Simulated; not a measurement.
# ReN2F6, PBE: a self-consistent calculation at fixed positions

Program: an electronic-structure code (development build), plane waves with its own PAW datasets. The cell is disordered. It was generated, and needn't be a real material.

## Input

Lengths are in Å, energies in eV and positions fractional. Keys for the starting density, mixing and convergence are left out.

```yaml
crystal:
  lattice:
    - [5.166465, -0.332497, 0.416644]
    - [0.320034, 4.571181, 0.420669]
    - [-0.648597, 0.56878, 6.174811]
  atoms:
    - { symbol: Re, position: [0.468493, 0.328596, 0.605402] }
    - { symbol: "N", position: [0.009868, 0.688534, 0.235345] }
    - { symbol: "N", position: [0.474611, 0.847291, 0.203299] }
    - { symbol: F, position: [0.886875, 0.985446, 0.897079] }
    - { symbol: F, position: [0.282956, 0.314286, 0.074654] }
    - { symbol: F, position: [0.012508, 0.156171, 0.341841] }
    - { symbol: F, position: [0.905061, 0.764311, 0.590846] }
    - { symbol: F, position: [0.27159, 0.768459, 0.875133] }
    - { symbol: F, position: [0.688401, 0.518631, 0.014378] }
kpoints:
  mp_grid: { grid: [4, 4, 3], shift: [0.0, 0.0, 0.0] }
magnetization:
  spin_polarized: false
scf:
  occupations: { method: fermi_dirac }
  lower_state_search: "off"
hamiltonian:
  pseudopotentials: { kind: paw }
  xc: pbe
basis:
  ecutwfc: 420
```

## Result

- Free energy: -16451.1087 eV per cell, -1827.9010 eV per atom (its zero depends on the PAW datasets)
- Energy extrapolated to zero smearing: -16450.7723 eV per cell
- Valence electrons: 67
- k-points at the start of the run: 26
- Spin: not polarised

Electrons near each atom are the smooth valence density's integral over a sphere (radii in Å: Re 1.40, N 1.02, F 0.96). The spheres may overlap, only waves up to 11 Å⁻¹ are summed, and the values aren't ionic charges.

| Atom | Electrons |
|---|---|
| Re 1 | 12.49 |
| N 2 | 3.84 |
| N 3 | 3.90 |
| F 4 | 6.39 |
| F 5 | 6.39 |
| F 6 | 6.41 |
| F 7 | 6.41 |
| F 8 | 6.41 |
| F 9 | 6.39 |

Long-wave Fourier components of the smooth valence density, as its integral over the cell times exp(-iG·r), in electrons:

| h k l | d, Å | Re | Im |
|---|---|---|---|
| 0 0 1 | 6.136 | 5.30 | 2.15 |
| 1 0 0 | 5.191 | 0.77 | -2.54 |
| 0 1 0 | 4.531 | -2.01 | 0.19 |
| 1 0 -1 | 4.028 | 1.39 | 3.57 |
| 0 1 1 | 3.993 | -3.62 | 5.81 |
| 1 0 1 | 3.901 | -2.95 | -7.46 |
| 1 1 0 | 3.445 | 6.52 | 9.16 |
| 1 -1 0 | 3.383 | 16.3 | -7.73 |
| 0 1 -1 | 3.374 | 2.24 | 5.49 |
| 1 -1 -1 | 3.172 | -10.1 | 3.60 |
| 1 1 1 | 3.157 | -9.23 | -0.61 |
| 0 0 2 | 3.068 | 6.54 | -4.84 |
| 1 1 -1 | 2.871 | 13.6 | -15.5 |
| 1 -1 1 | 2.789 | 4.39 | 6.39 |

This state isn't known to be the ground state.
